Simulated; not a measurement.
# LuAgS2, r2SCAN0: a self-consistent calculation at fixed positions

Program: an electronic-structure code (development build), plane waves with its own PAW datasets. The cell is a known structure type with other elements put in, at an estimated volume. It was generated, and needn't be a real material.

## Input

Lengths are in Å, energies in eV and positions fractional. Keys for the starting density, mixing and convergence are left out.

```yaml
crystal:
  lattice:
    - [3.814169, 0.0, 0.0]
    - [-1.907085, 3.303169, 0.0]
    - [0.0, -2.202109, 6.486185]
  atoms:
    - { symbol: Lu, position: [0.5, 0.0, 0.5] }
    - { symbol: Ag, position: [0.0, 0.0, 0.0] }
    - { symbol: S, position: [0.24146, 0.48292, 0.72438] }
    - { symbol: S, position: [0.75854, 0.51708, 0.27562] }
kpoints:
  mp_grid: { grid: [3, 4, 2], shift: [0, 0, 0] }
magnetization:
  spin_polarized: false
scf:
  occupations: { method: fermi_dirac }
hamiltonian:
  pseudopotentials: { kind: paw }
  xc: r2scan0
basis:
  ecutwfc: 500
```

## Result

The hybrid ran on the mesh above. Its free energy and density were then corrected to a 6×6×3 mesh, by adding the change that an r2SCAN run showed between the two meshes.

- Free energy: -24159.8380 eV per cell, -6039.9595 eV per atom (its zero depends on the PAW datasets)
- Valence electrons: 56
- k-points at the start of the run: 14
- Spin: not polarised

Electrons near each atom are the smooth valence density's integral over a sphere (radii in Å: Lu 1.40, Ag 1.40, S 1.32). The spheres may overlap, only waves up to 11 Å⁻¹ are summed, and the values aren't ionic charges.

| Atom | Electrons |
|---|---|
| Lu 1 | 22.91 |
| Ag 2 | 17.88 |
| S 3 | 5.51 |
| S 4 | 5.51 |

Long-wave Fourier components of the smooth valence density, as the integral over the cell of the density times exp(-iG·r), in electrons:

| h k l | d, Å | Re | Im |
|---|---|---|---|
| 0 0 1 | 6.486 | -6.96 | 0.00 |
| 0 1 -1 | 3.257 | -4.18 | 0.00 |
| 1 0 0 | 3.257 | -4.18 | 0.00 |
| 1 -1 0 | 3.257 | -4.18 | 0.00 |
| 0 0 2 | 3.243 | 25.6 | 0.00 |
| 0 1 0 | 3.128 | 24.9 | 0.00 |
| 1 0 -1 | 3.128 | 24.9 | 0.00 |
| 1 -1 1 | 3.128 | 24.9 | 0.00 |
| 0 1 -2 | 2.733 | 32.5 | 0.00 |
| 1 0 1 | 2.733 | 32.5 | 0.00 |
| 1 -1 -1 | 2.733 | 32.5 | 0.00 |
| 0 1 1 | 2.518 | -3.25 | 0.00 |
| 1 0 -2 | 2.518 | -3.25 | 0.00 |
| 1 -1 2 | 2.518 | -3.25 | 0.00 |

This state isn't known to be the ground state.
